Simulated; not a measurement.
# Ag9AuLu2, a composed functional: a self-consistent calculation at fixed positions

Program: an electronic-structure code (development build), plane waves with its own PAW datasets. The cell is a crystal's, with a point defect. It was generated, and needn't be a real material.

## Input

Lengths are in Å, energies in eV and positions fractional. Keys for the starting density, mixing and convergence are left out.

```yaml
crystal:
  lattice:
    - [5.698959, -0.06501, 0.150971]
    - [-2.90578, 4.79539, -0.033609]
    - [0.249367, 0.079871, 9.476897]
  atoms:
    - { symbol: Ag, position: [0.316095, 0.653943, 0.666883] }
    - { symbol: Ag, position: [0.71907, 0.346781, 0.135837] }
    - { symbol: Ag, position: [0.101016, 0.806008, 0.979834] }
    - { symbol: Ag, position: [0.323502, 0.118105, 0.43979] }
    - { symbol: Ag, position: [0.145266, 0.324578, 0.971079] }
    - { symbol: Au, position: [0.819647, 0.16213, 0.45919] }
    - { symbol: Ag, position: [0.653645, 0.82537, 0.926318] }
    - { symbol: Ag, position: [0.811138, 0.646518, 0.43067] }
    - { symbol: Ag, position: [0.960253, 0.962149, 0.207101] }
    - { symbol: Ag, position: [0.984129, 0.012366, 0.703586] }
    - { symbol: Lu, position: [0.351214, 0.702455, 0.243005] }
    - { symbol: Lu, position: [0.6372, 0.294654, 0.762864] }
kpoints:
  mp_grid: { grid: [4, 4, 2], shift: [0.5, 0.5, 0.5] }
magnetization:
  spin_polarized: false
scf:
  occupations: { method: fermi_dirac, width: 0.0101 }
  lower_state_search: "off"
hamiltonian:
  pseudopotentials: { kind: paw }
  xc: { exchange: r2scan, correlation: pbesol }
basis:
  ecutwfc: 500
```

## Result

- Free energy: -111200.6398 eV per cell, -9266.7200 eV per atom (its zero depends on the PAW datasets)
- Energy extrapolated to zero smearing: -111200.6391 eV per cell
- Valence electrons: 240
- k-points at the start of the run: 16
- Spin: not polarised

Electrons near each atom are the smooth valence density's integral over a sphere (radii in Å: Ag 1.40, Au 1.40, Lu 1.40). The spheres may overlap, only waves up to 11 Å⁻¹ are summed, and the values aren't ionic charges.

| Atom | Electrons |
|---|---|
| Ag 1 | 17.91 |
| Ag 2 | 17.99 |
| Ag 3 | 18.18 |
| Ag 4 | 18.10 |
| Ag 5 | 18.12 |
| Au 6 | 17.84 |
| Ag 7 | 18.18 |
| Ag 8 | 18.14 |
| Ag 9 | 18.21 |
| Ag 10 | 18.10 |
| Lu 11 | 22.63 |
| Lu 12 | 22.59 |

Long-wave Fourier components of the smooth valence density, as its integral over the cell times exp(-iG·r), in electrons:

| h k l | d, Å | Re | Im |
|---|---|---|---|
| 0 0 1 | 9.466 | 6.79 | -3.37 |
| 1 -1 0 | 4.938 | 2.35 | 1.63 |
| 1 0 0 | 4.835 | 15.0 | 11.3 |
| 0 1 0 | 4.761 | 17.2 | 6.13 |
| 0 0 2 | 4.733 | -3.07 | 8.10 |
| 1 -1 1 | 4.445 | -3.01 | 12.6 |
| 1 0 1 | 4.404 | 4.44 | -11.1 |
| 1 -1 -1 | 4.314 | 4.79 | 6.91 |
| 0 1 1 | 4.285 | 7.72 | 9.89 |
| 0 1 -1 | 4.223 | -22.6 | 9.78 |
| 1 0 -1 | 4.214 | 11.3 | 1.26 |
| 1 -1 2 | 3.481 | 16.9 | 3.52 |
| 1 0 2 | 3.478 | 11.7 | -6.39 |
| 0 1 2 | 3.388 | 1.66 | 0.62 |

This state isn't known to be the ground state.
